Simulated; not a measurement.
# MnFe2, PBE: a self-consistent calculation at fixed positions

Program: an electronic-structure code (development build), plane waves with its own PAW datasets. The cell is a known structure type with other elements put in, at an estimated volume. It was generated, and needn't be a real material.

## Input

Lengths are in Å, energies in eV and positions fractional. Keys for the starting density, mixing and convergence are left out.

```yaml
crystal:
  lattice:
    - [2.57780255, 0.0, 0.0]
    - [-1.28890127, 2.23244249, 0.0]
    - [0.0, 0.0, 6.31417267]
  atoms:
    - { symbol: Mn, position: [0.0, 0.0, 0.0], spin: 2.57, spin_axis: [-0.36845, -0.29897, 0.88027] }
    - { symbol: Fe, position: [0.333333333, 0.666666667, 0.333333333], spin: 2.28, spin_axis: [-0.77318, 0.33713, 0.53715] }
    - { symbol: Fe, position: [0.666666667, 0.333333333, 0.666666667], spin: 2.28, spin_axis: [-0.55708, 0.73696, -0.38282] }
kpoints:
  mp_grid: { grid: [8, 8, 3], shift: [0.0, 0.0, 0.0] }
magnetization:
  noncollinear: true
  spin_orbit: false
scf:
  occupations: { method: fermi_dirac, width: 0.051 }
hamiltonian:
  pseudopotentials: { kind: paw }
  xc: pbe
basis:
  ecutwfc: 420
```

## Result

The moments were held by a constraint that the input above leaves out: spin_locking {"lock_directions": true}.

- Free energy: -12859.2322 eV per cell, -4286.4107 eV per atom (its zero depends on the PAW datasets)
- Energy extrapolated to zero smearing: -12859.2132 eV per cell
- Valence electrons: 47
- k-points at the start of the run: 45
- Spin: spinor wavefunctions
- Total spin moment of the cell: about (-3.4, 1.8, 1.7) μB

Electrons near each atom are the smooth valence density's integral over a sphere (radii in Å: Mn 1.40, Fe 1.40). The spheres may overlap, only waves up to 11 Å⁻¹ are summed, and the values aren't ionic charges. The spin moments are the program's own, under a smooth weight round each atom that overlaps its neighbours', so an atom can show some of a neighbour's spin and they needn't add up to the total.

| Atom | Electrons | Spin moment (x, y, z), μB |
|---|---|---|
| Mn 1 | 14.81 | -0.53, -0.42, 1.25 |
| Fe 2 | 15.88 | -1.61, 0.70, 1.12 |
| Fe 3 | 15.88 | -1.14, 1.49, -0.76 |

Long-wave Fourier components of the smooth valence density, as its integral over the cell times exp(-iG·r), in electrons:

| h k l | d, Å | Re | Im |
|---|---|---|---|
| 0 0 1 | 6.314 | -1.02 | 0.00 |
| 0 0 2 | 3.157 | -1.04 | 0.00 |
| 0 1 0 | 2.232 | -0.96 | 0.00 |
| 1 0 0 | 2.232 | -0.96 | 0.00 |
| 1 -1 0 | 2.232 | -0.96 | 0.00 |
| 0 1 1 | 2.105 | 25.3 | 0.00 |
| 0 1 -1 | 2.105 | -0.94 | 0.00 |
| 1 0 1 | 2.105 | -0.94 | 0.00 |
| 1 0 -1 | 2.105 | 25.3 | 0.00 |
| 1 -1 1 | 2.105 | 25.3 | 0.00 |
| 1 -1 -1 | 2.105 | -0.94 | 0.00 |
| 0 0 3 | 2.105 | 25.3 | 0.00 |
| 0 1 2 | 1.823 | -0.86 | 0.00 |
| 0 1 -2 | 1.823 | 21.9 | 0.00 |
